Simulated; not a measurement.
# Ba3Al3Mg3, r2SCAN: a self-consistent calculation at fixed positions

Program: an electronic-structure code (development build), plane waves with its own PAW datasets. The cell is a known structure type with other elements put in, at an estimated volume. It was generated, and needn't be a real material.

## Input

Lengths are in Å, energies in eV and positions fractional. Keys for the starting density, mixing and convergence are left out.

```yaml
crystal:
  lattice:
    - [7.751633, 0.0, 0.0]
    - [-3.875816, 6.713116, 0.0]
    - [0.0, 0.0, 4.248604]
  atoms:
    - { symbol: Ba, position: [0.0, 0.0, 0.0] }
    - { symbol: Al, position: [0.41444, 0.0, 0.0] }
    - { symbol: Al, position: [0.58556, 0.58556, 0.0] }
    - { symbol: Al, position: [0.0, 0.41444, 0.0] }
    - { symbol: Mg, position: [0.7612, 0.0, 0.5] }
    - { symbol: Mg, position: [0.2388, 0.2388, 0.5] }
    - { symbol: Mg, position: [0.0, 0.7612, 0.5] }
    - { symbol: Ba, position: [0.6667, 0.3333, 0.5] }
    - { symbol: Ba, position: [0.3333, 0.6667, 0.5] }
kpoints:
  mp_grid: { grid: [3, 3, 4], shift: [0.0, 0.0, 0.5] }
magnetization:
  spin_polarized: false
scf:
  occupations: { method: fermi_dirac }
  lower_state_search: "off"
hamiltonian:
  pseudopotentials: { kind: paw }
  xc: r2scan
basis:
  ecutwfc: 500
```

## Result

- Free energy: -25286.6484 eV per cell, -2809.6276 eV per atom (its zero depends on the PAW datasets)
- Energy extrapolated to zero smearing: -25286.5333 eV per cell
- Valence electrons: 69
- k-points at the start of the run: 8
- Spin: not polarised

Electrons near each atom are the smooth valence density's integral over a sphere (radii in Å: Ba 1.40, Al 1.40, Mg 1.40). The spheres may overlap, only waves up to 11 Å⁻¹ are summed, and the values aren't ionic charges.

| Atom | Electrons |
|---|---|
| Ba 1 | 7.71 |
| Al 2 | 1.86 |
| Al 3 | 1.86 |
| Al 4 | 1.86 |
| Mg 5 | 9.05 |
| Mg 6 | 9.05 |
| Mg 7 | 9.05 |
| Ba 8 | 7.58 |
| Ba 9 | 7.58 |

Long-wave Fourier components of the smooth valence density, as its integral over the cell times exp(-iG·r), in electrons:

| h k l | d, Å | Re | Im |
|---|---|---|---|
| 1 0 0 | 6.713 | 8.80 | 0.00 |
| 0 1 0 | 6.713 | 8.80 | 0.00 |
| 1 -1 0 | 6.713 | 8.80 | 0.00 |
| 0 0 1 | 4.249 | -26.1 | 0.00 |
| 1 1 0 | 3.876 | 7.03 | 12.4 |
| 2 -1 0 | 3.876 | 7.03 | -12.4 |
| 1 -2 0 | 3.876 | 7.03 | 12.4 |
| 0 1 1 | 3.590 | -0.33 | 0.00 |
| 0 1 -1 | 3.590 | -0.33 | 0.00 |
| 1 0 1 | 3.590 | -0.33 | 0.00 |
| 1 0 -1 | 3.590 | -0.33 | 0.00 |
| 1 -1 1 | 3.590 | -0.32 | 0.00 |
| 1 -1 -1 | 3.590 | -0.32 | 0.00 |
| 2 0 0 | 3.357 | -5.79 | 0.00 |

This state isn't known to be the ground state.
